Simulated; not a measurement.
# K2Al2F8, PBE: a self-consistent calculation at fixed positions

Program: an electronic-structure code (development build), plane waves with its own PAW datasets. The cell matches entry 1000166 of the Crystallography Open Database, at 1.032 times its volume per atom.

## Input

Lengths are in Å, energies in eV and positions fractional. Keys for the starting density, mixing and convergence are left out.

```yaml
crystal:
  lattice:
    - [5.096745, 0.0, 0.0]
    - [0.0, 5.096745, 0.0]
    - [0.0, 0.0, 6.229692]
  atoms:
    - { symbol: K, position: [0.0, 0.5, 0.5] }
    - { symbol: K, position: [0.5, 0.0, 0.5] }
    - { symbol: Al, position: [0.0, 0.0, 0.0] }
    - { symbol: Al, position: [0.5, 0.5, 0.0] }
    - { symbol: F, position: [0.2989, 0.7989, 0.0] }
    - { symbol: F, position: [0.2011, 0.2989, 0.0] }
    - { symbol: F, position: [0.7011, 0.2011, 0.0] }
    - { symbol: F, position: [0.7989, 0.7011, 0.0] }
    - { symbol: F, position: [0.0, 0.0, 0.2842] }
    - { symbol: F, position: [0.5, 0.5, 0.7158] }
    - { symbol: F, position: [0.0, 0.0, 0.7158] }
    - { symbol: F, position: [0.5, 0.5, 0.2842] }
kpoints:
  mp_grid: { grid: [4, 4, 3], shift: [0.5, 0.5, 0.0] }
magnetization:
  spin_polarized: false
scf:
  occupations: { method: fermi_dirac }
  lower_state_search: "off"
hamiltonian:
  pseudopotentials: { kind: paw }
  xc: pbe
basis:
  ecutwfc: 420
```

## Result

- Free energy: -10635.3293 eV per cell, -886.2774 eV per atom (its zero depends on the PAW datasets)
- Energy extrapolated to zero smearing: -10635.3293 eV per cell
- Valence electrons: 80
- k-points at the start of the run: 6
- Spin: not polarised

Electrons near each atom are the smooth valence density's integral over a sphere (radii in Å: K 1.40, Al 1.40, F 0.96). The spheres may overlap, only waves up to 11 Å⁻¹ are summed, and the values aren't ionic charges.

| Atom | Electrons |
|---|---|
| K 1 | 7.80 |
| K 2 | 7.80 |
| Al 3 | 4.59 |
| Al 4 | 4.59 |
| F 5 | 6.82 |
| F 6 | 6.82 |
| F 7 | 6.82 |
| F 8 | 6.82 |
| F 9 | 6.77 |
| F 10 | 6.77 |
| F 11 | 6.77 |
| F 12 | 6.77 |

Long-wave Fourier components of the smooth valence density, as its integral over the cell times exp(-iG·r), in electrons:

| h k l | d, Å | Re | Im |
|---|---|---|---|
| 0 0 1 | 6.230 | 9.61 | 0.00 |
| 1 1 0 | 3.604 | 11.7 | 0.00 |
| 1 -1 0 | 3.604 | 11.7 | 0.00 |
| 1 1 1 | 3.119 | 4.47 | 0.00 |
| 1 1 -1 | 3.119 | 4.47 | 0.00 |
| 1 -1 1 | 3.119 | 4.47 | 0.00 |
| 1 -1 -1 | 3.119 | 4.47 | 0.00 |
| 0 0 2 | 3.115 | 13.2 | 0.00 |
| 0 2 0 | 2.548 | 12.5 | 0.00 |
| 2 0 0 | 2.548 | 12.5 | 0.00 |
| 0 2 1 | 2.359 | -27.0 | 0.00 |
| 0 2 -1 | 2.359 | -27.0 | 0.00 |
| 2 0 1 | 2.359 | -27.0 | 0.00 |
| 2 0 -1 | 2.359 | -27.0 | 0.00 |

This state isn't known to be the ground state.
